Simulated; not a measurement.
# Lu2Ti2S2O5MgCNi3, a composed functional: a self-consistent calculation at fixed positions

Program: an electronic-structure code (development build), plane waves with its own PAW datasets. The cell is a stack of two films. It was generated, and needn't be a real material.

## Input

Lengths are in Å, energies in eV and positions fractional. Keys for the starting density, mixing and convergence are left out.

```yaml
crystal:
  lattice:
    - [3.801988, 0.018689, -0.012655]
    - [0.018689, 3.792745, -0.013566]
    - [-0.05103, -0.054702, 15.404347]
  atoms:
    - { symbol: Lu, position: [0.686261, 0.228774, 0.599537] }
    - { symbol: Lu, position: [0.713349, 0.236182, 0.126142] }
    - { symbol: Ti, position: [0.191596, 0.732996, 0.247859] }
    - { symbol: Ti, position: [0.19701, 0.73555, 0.479386] }
    - { symbol: S, position: [0.174789, 0.757258, 0.064723] }
    - { symbol: S, position: [0.197427, 0.734579, 0.657003] }
    - { symbol: O, position: [0.696011, 0.716897, 0.228831] }
    - { symbol: O, position: [0.186134, 0.229692, 0.218005] }
    - { symbol: O, position: [0.682393, 0.716952, 0.504713] }
    - { symbol: O, position: [0.214124, 0.22329, 0.49998] }
    - { symbol: O, position: [0.203345, 0.741894, 0.358616] }
    - { symbol: Mg, position: [0.140519, 0.111867, 0.926242] }
    - { symbol: C, position: [0.667799, 0.610768, 0.798174] }
    - { symbol: Ni, position: [0.654544, 0.133947, 0.803143] }
    - { symbol: Ni, position: [0.666156, 0.62582, 0.91946] }
    - { symbol: Ni, position: [0.132787, 0.645557, 0.793129] }
kpoints:
  mp_grid: { grid: [5, 5, 2], shift: [0.5, 0.5, 0.5] }
magnetization:
  spin_polarized: false
scf:
  occupations: { method: fermi_dirac, width: 0.1035 }
  lower_state_search: "off"
hamiltonian:
  pseudopotentials: { kind: paw }
  xc: { exchange: b88, correlation: vwn5 }
basis:
  ecutwfc: 420
```

## Result

- Free energy: -59334.2049 eV per cell, -3708.3878 eV per atom (its zero depends on the PAW datasets)
- Energy extrapolated to zero smearing: -59334.0970 eV per cell
- Valence electrons: 184
- k-points at the start of the run: 25
- Spin: not polarised

Electrons near each atom are the smooth valence density's integral over a sphere (radii in Å: Lu 1.40, Ti 1.40, S 1.32, O 0.95, Mg 1.40, C 1.06, Ni 1.38). The spheres may overlap, only waves up to 11 Å⁻¹ are summed, and the values aren't ionic charges.

| Atom | Electrons |
|---|---|
| Lu 1 | 22.85 |
| Lu 2 | 22.86 |
| Ti 3 | 12.43 |
| Ti 4 | 12.07 |
| S 5 | 5.51 |
| S 6 | 5.62 |
| O 7 | 5.80 |
| O 8 | 5.81 |
| O 9 | 5.80 |
| O 10 | 5.81 |
| O 11 | 5.81 |
| Mg 12 | 9.11 |
| C 13 | 4.13 |
| Ni 14 | 18.17 |
| Ni 15 | 17.84 |
| Ni 16 | 18.36 |

Long-wave Fourier components of the smooth valence density, as its integral over the cell times exp(-iG·r), in electrons:

| h k l | d, Å | Re | Im |
|---|---|---|---|
| 0 0 1 | 15.404 | 10.4 | 20.8 |
| 0 0 2 | 7.702 | -8.94 | -6.27 |
| 0 0 3 | 5.135 | -49.3 | 18.5 |
| 0 0 4 | 3.851 | -5.90 | -13.4 |
| 1 0 0 | 3.802 | -4.85 | 19.7 |
| 0 1 0 | 3.792 | -4.38 | -1.17 |
| 1 0 -1 | 3.697 | 13.6 | 23.0 |
| 0 1 -1 | 3.689 | -6.71 | -1.06 |
| 1 0 1 | 3.685 | -16.0 | 9.41 |
| 0 1 1 | 3.676 | 0.40 | -5.77 |
| 1 0 -2 | 3.418 | -30.9 | -1.69 |
| 0 1 -2 | 3.412 | 43.1 | 1.72 |
| 1 0 2 | 3.400 | 20.5 | 13.3 |
| 0 1 2 | 3.393 | -40.8 | -13.9 |

This state isn't known to be the ground state.
